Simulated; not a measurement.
# B4La10N12, PBE: a self-consistent calculation at fixed positions

Program: an electronic-structure code (development build), plane waves with its own PAW datasets. The cell is a slab in vacuum. It was generated, and needn't be a real material.

## Input

Lengths are in Å, energies in eV and positions fractional. Keys for the starting density, mixing and convergence are left out.

```yaml
crystal:
  lattice:
    - [6.578841, 0.0, 0.0]
    - [1.352987, 9.73085, 0.0]
    - [0.0, 0.0, 15.234887]
  atoms:
    - { symbol: B, position: [0.744747, 0.702864, 0.166426] }
    - { symbol: B, position: [0.544101, 0.869323, 0.367377] }
    - { symbol: B, position: [0.098387, 0.426304, 0.010144] }
    - { symbol: B, position: [0.912749, 0.584814, 0.219303] }
    - { symbol: La, position: [0.67673, 0.443148, 0.088983] }
    - { symbol: La, position: [0.480973, 0.595872, 0.299146] }
    - { symbol: La, position: [0.168612, 0.688712, 0.094455] }
    - { symbol: La, position: [0.96938, 0.854004, 0.298822] }
    - { symbol: La, position: [0.448933, 0.965928, 0.197476] }
    - { symbol: La, position: [0.253759, 0.11718, 0.404699] }
    - { symbol: La, position: [0.191442, 0.33464, 0.199432] }
    - { symbol: La, position: [0.008868, 0.487637, 0.404678] }
    - { symbol: "N", position: [0.018752, 0.285444, 0.041578] }
    - { symbol: "N", position: [0.822147, 0.448203, 0.256786] }
    - { symbol: "N", position: [0.81473, 0.85241, 0.135228] }
    - { symbol: "N", position: [0.612447, 0.001995, 0.346907] }
    - { symbol: "N", position: [0.569941, 0.188259, 0.145927] }
    - { symbol: "N", position: [0.353007, 0.344326, 0.357601] }
    - { symbol: "N", position: [0.275956, 0.949534, 0.034885] }
    - { symbol: "N", position: [0.094617, 0.104306, 0.244849] }
    - { symbol: La, position: [0.913624, 0.062298, 0.092438] }
    - { symbol: La, position: [0.733742, 0.224149, 0.299707] }
    - { symbol: "N", position: [0.323166, 0.451882, 0.038076] }
    - { symbol: "N", position: [0.118886, 0.598646, 0.25592] }
    - { symbol: "N", position: [0.518696, 0.692694, 0.144311] }
    - { symbol: "N", position: [0.334112, 0.850534, 0.350271] }
kpoints:
  mp_grid: { grid: [3, 2, 1], shift: [0.5, 0.0, 0.0] }
magnetization:
  spin_polarized: false
scf:
  occupations: { method: fermi_dirac }
  lower_state_search: "off"
hamiltonian:
  pseudopotentials: { kind: paw }
  xc: pbe
basis:
  ecutwfc: 420
```

## Result

- Free energy: -67750.6839 eV per cell, -2605.7955 eV per atom (its zero depends on the PAW datasets)
- Energy extrapolated to zero smearing: -67750.4578 eV per cell
- Valence electrons: 182
- k-points at the start of the run: 4
- Spin: not polarised

Electrons near each atom are the smooth valence density's integral over a sphere (radii in Å: B 1.15, La 1.40, N 1.02). The spheres may overlap, only waves up to 11 Å⁻¹ are summed, and the values aren't ionic charges.

| Atom | Electrons |
|---|---|
| B 1 | 3.48 |
| B 2 | 3.77 |
| B 3 | 2.98 |
| B 4 | 3.70 |
| La 5 | 8.21 |
| La 6 | 8.26 |
| La 7 | 8.24 |
| La 8 | 8.23 |
| La 9 | 8.26 |
| La 10 | 8.22 |
| La 11 | 8.24 |
| La 12 | 8.20 |
| N 13 | 4.73 |
| N 14 | 4.89 |
| N 15 | 4.83 |
| N 16 | 4.97 |
| N 17 | 4.61 |
| N 18 | 4.63 |
| N 19 | 4.38 |
| N 20 | 4.70 |
| La 21 | 8.28 |
| La 22 | 8.28 |
| N 23 | 4.77 |
| N 24 | 5.00 |
| N 25 | 4.90 |
| N 26 | 4.96 |

Long-wave Fourier components of the smooth valence density, as the integral over the cell of the density times exp(-iG·r), in electrons:

| h k l | d, Å | Re | Im |
|---|---|---|---|
| 0 0 1 | 15.235 | 24.2 | -129 |
| 0 1 0 | 9.731 | -3.51 | -5.98 |
| 0 1 1 | 8.201 | -5.49 | 1.36 |
| 0 1 -1 | 8.201 | -4.73 | 1.60 |
| 0 0 2 | 7.617 | -29.7 | -10.5 |
| 1 0 0 | 6.516 | 6.69 | -11.9 |
| 0 1 2 | 5.998 | 1.23 | -3.81 |
| 0 1 -2 | 5.998 | -8.03 | -9.28 |
| 1 0 1 | 5.991 | 2.37 | 1.52 |
| 1 0 -1 | 5.991 | 7.15 | 3.20 |
| 1 1 0 | 5.796 | -4.53 | -4.42 |
| 1 1 1 | 5.417 | 13.6 | 3.97 |
| 1 1 -1 | 5.417 | 15.1 | -2.59 |
| 1 -1 0 | 5.099 | -7.40 | 5.61 |

This state isn't known to be the ground state.
